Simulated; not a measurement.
# N16C8Pb8, PBE: a self-consistent calculation at fixed positions

Program: an electronic-structure code (development build), plane waves with its own PAW datasets. The cell is strained, with displaced atoms. It was generated, and needn't be a real material.

## Input

Lengths are in Å, energies in eV and positions fractional. Keys for the starting density, mixing and convergence are left out.

```yaml
crystal:
  lattice:
    - [5.617573, 0.002552, -0.178864]
    - [0.005392, 11.593096, -0.068755]
    - [-0.249115, -0.045325, 7.567107]
  atoms:
    - { symbol: "N", position: [0.428685, 0.145398, 0.239201] }
    - { symbol: "N", position: [0.432272, 0.144204, 0.735047] }
    - { symbol: "N", position: [0.569413, 0.854463, 0.490596] }
    - { symbol: "N", position: [0.570654, 0.855842, 0.984877] }
    - { symbol: "N", position: [0.068929, 0.643647, 0.490148] }
    - { symbol: "N", position: [0.069776, 0.644744, 0.985526] }
    - { symbol: "N", position: [0.931235, 0.355363, 0.240132] }
    - { symbol: "N", position: [0.927729, 0.3539, 0.737336] }
    - { symbol: C, position: [0.62001, 0.101425, 0.22939] }
    - { symbol: C, position: [0.615985, 0.100984, 0.728423] }
    - { symbol: C, position: [0.380686, 0.898792, 0.478855] }
    - { symbol: C, position: [0.378435, 0.897436, 0.980151] }
    - { symbol: C, position: [0.876228, 0.601582, 0.480036] }
    - { symbol: C, position: [0.877087, 0.601252, 0.979841] }
    - { symbol: C, position: [0.118508, 0.395751, 0.230585] }
    - { symbol: C, position: [0.117457, 0.399142, 0.732453] }
    - { symbol: Pb, position: [0.112261, 0.135649, 0.004228] }
    - { symbol: Pb, position: [0.105646, 0.136039, 0.499614] }
    - { symbol: Pb, position: [0.89217, 0.862796, 0.249862] }
    - { symbol: Pb, position: [0.889525, 0.863669, 0.749379] }
    - { symbol: Pb, position: [0.390926, 0.636952, 0.252008] }
    - { symbol: Pb, position: [0.389798, 0.635127, 0.75082] }
    - { symbol: Pb, position: [0.605608, 0.365157, 0.999799] }
    - { symbol: Pb, position: [0.602957, 0.363696, 0.498838] }
    - { symbol: "N", position: [0.82577, 0.05929, 0.223572] }
    - { symbol: "N", position: [0.824648, 0.057422, 0.721611] }
    - { symbol: "N", position: [0.175029, 0.939512, 0.473357] }
    - { symbol: "N", position: [0.171914, 0.939843, 0.972244] }
    - { symbol: "N", position: [0.672182, 0.560197, 0.474275] }
    - { symbol: "N", position: [0.674843, 0.557897, 0.974783] }
    - { symbol: "N", position: [0.325464, 0.439784, 0.225541] }
    - { symbol: "N", position: [0.326524, 0.441763, 0.723781] }
kpoints:
  mp_grid: { grid: [3, 2, 3], shift: [0.0, 0.0, 0.5] }
magnetization:
  spin_polarized: false
scf:
  occupations: { method: fermi_dirac }
  lower_state_search: "off"
hamiltonian:
  pseudopotentials: { kind: paw }
  xc: pbe
basis:
  ecutwfc: 420
```

## Result

- Free energy: -103396.8959 eV per cell, -3231.1530 eV per atom (its zero depends on the PAW datasets)
- Energy extrapolated to zero smearing: -103396.8959 eV per cell
- Valence electrons: 224
- k-points at the start of the run: 10
- Spin: not polarised

Electrons near each atom are the smooth valence density's integral over a sphere (radii in Å: N 1.02, C 1.06, Pb 1.40). The spheres may overlap, only waves up to 11 Å⁻¹ are summed, and the values aren't ionic charges.

| Atom | Electrons |
|---|---|
| N 1 | 5.34 |
| N 2 | 5.44 |
| N 3 | 5.38 |
| N 4 | 5.37 |
| N 5 | 5.36 |
| N 6 | 5.34 |
| N 7 | 5.42 |
| N 8 | 5.34 |
| C 9 | 5.27 |
| C 10 | 5.37 |
| C 11 | 5.38 |
| C 12 | 5.32 |
| C 13 | 5.36 |
| C 14 | 5.33 |
| C 15 | 5.36 |
| C 16 | 5.21 |
| Pb 17 | 11.90 |
| Pb 18 | 11.89 |
| Pb 19 | 11.90 |
| Pb 20 | 11.92 |
| Pb 21 | 11.90 |
| Pb 22 | 11.92 |
| Pb 23 | 11.90 |
| Pb 24 | 11.89 |
| N 25 | 5.28 |
| N 26 | 5.25 |
| N 27 | 5.32 |
| N 28 | 5.30 |
| N 29 | 5.33 |
| N 30 | 5.34 |
| N 31 | 5.26 |
| N 32 | 5.25 |

Long-wave Fourier components of the smooth valence density, as its integral over the cell times exp(-iG·r), in electrons:

| h k l | d, Å | Re | Im |
|---|---|---|---|
| 0 1 0 | 11.592 | -0.11 | 0.21 |
| 0 0 1 | 7.555 | -0.46 | -0.13 |
| 0 1 -1 | 6.364 | 0.49 | 0.24 |
| 0 1 1 | 6.295 | -0.70 | -0.08 |
| 0 2 0 | 5.796 | 12.7 | 0.17 |
| 1 0 0 | 5.609 | -0.48 | -0.37 |
| 1 1 0 | 5.049 | 24.4 | 0.56 |
| 1 -1 0 | 5.048 | 25.2 | -0.12 |
| 1 0 -1 | 4.650 | 0.55 | 0.19 |
| 0 2 -1 | 4.625 | 0.45 | -0.30 |
| 0 2 1 | 4.573 | 0.08 | 0.87 |
| 1 0 1 | 4.370 | -0.27 | -0.49 |
| 1 1 -1 | 4.327 | 0.40 | -0.09 |
| 1 -1 -1 | 4.304 | 0.25 | -0.03 |

This state isn't known to be the ground state.
